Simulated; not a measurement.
# Te6Ga6, r2SCAN: a self-consistent calculation at fixed positions

Program: an electronic-structure code (development build), plane waves with its own PAW datasets. The cell is strained, with displaced atoms. It was generated, and needn't be a real material.

## Input

Lengths are in Å, energies in eV and positions fractional. Keys for the starting density, mixing and convergence are left out.

```yaml
crystal:
  lattice:
    - [-0.0169, 4.097532, -0.005435]
    - [8.855602, -2.084837, -0.182496]
    - [-2.435902, 0.024311, -9.654938]
  atoms:
    - { symbol: Te, position: [0.481314, 0.92014, 0.174778] }
    - { symbol: Te, position: [0.526092, 0.063465, 0.819243] }
    - { symbol: Te, position: [0.142041, 0.301301, 0.539628] }
    - { symbol: Te, position: [0.833749, 0.667441, 0.445249] }
    - { symbol: Ga, position: [0.794703, 0.5155, 0.206428] }
    - { symbol: Ga, position: [0.211033, 0.497256, 0.810968] }
    - { symbol: Ga, position: [0.461967, 0.877021, 0.410977] }
    - { symbol: Ga, position: [0.591199, 0.122115, 0.583767] }
    - { symbol: Te, position: [0.158361, 0.308357, 0.180423] }
    - { symbol: Te, position: [0.880915, 0.674356, 0.820375] }
    - { symbol: Ga, position: [0.861936, 0.717831, 0.079659] }
    - { symbol: Ga, position: [0.129241, 0.257889, 0.906386] }
kpoints:
  mp_grid: { grid: [5, 2, 2], shift: [0.0, 0.5, 0.0] }
magnetization:
  spin_polarized: false
scf:
  occupations: { method: fermi_dirac }
  lower_state_search: "off"
hamiltonian:
  pseudopotentials: { kind: paw }
  xc: r2scan
basis:
  ecutwfc: 500
```

## Result

- Free energy: -64714.1486 eV per cell, -5392.8457 eV per atom (its zero depends on the PAW datasets)
- Energy extrapolated to zero smearing: -64714.1480 eV per cell
- Valence electrons: 174
- k-points at the start of the run: 10
- Spin: not polarised

Electrons near each atom are the smooth valence density's integral over a sphere (radii in Å: Te 1.40, Ga 1.40). The spheres may overlap, only waves up to 11 Å⁻¹ are summed, and the values aren't ionic charges.

| Atom | Electrons |
|---|---|
| Te 1 | 14.19 |
| Te 2 | 14.21 |
| Te 3 | 14.12 |
| Te 4 | 14.17 |
| Ga 5 | 12.14 |
| Ga 6 | 12.15 |
| Ga 7 | 12.04 |
| Ga 8 | 12.13 |
| Te 9 | 14.14 |
| Te 10 | 14.30 |
| Ga 11 | 12.08 |
| Ga 12 | 11.99 |

Long-wave Fourier components of the smooth valence density, as the integral over the cell of the density times exp(-iG·r), in electrons:

| h k l | d, Å | Re | Im |
|---|---|---|---|
| 0 0 1 | 9.704 | 5.15 | -1.06 |
| 0 1 0 | 8.623 | -7.43 | 0.29 |
| 0 1 -1 | 7.311 | -25.0 | 0.91 |
| 0 1 1 | 5.829 | 9.13 | 4.27 |
| 0 0 2 | 4.852 | -7.68 | 4.55 |
| 0 1 -2 | 4.703 | 22.6 | 1.88 |
| 0 2 -1 | 4.316 | -29.9 | -2.05 |
| 0 2 0 | 4.312 | -15.4 | -8.10 |
| 1 -1 0 | 3.993 | -9.76 | 2.10 |
| 1 0 0 | 3.980 | 5.36 | 3.14 |
| 0 1 2 | 3.874 | -6.12 | -4.57 |
| 1 -1 1 | 3.766 | 5.12 | -6.66 |
| 1 0 -1 | 3.747 | 3.76 | -7.09 |
| 0 2 -2 | 3.656 | -46.8 | -5.15 |

This state isn't known to be the ground state.
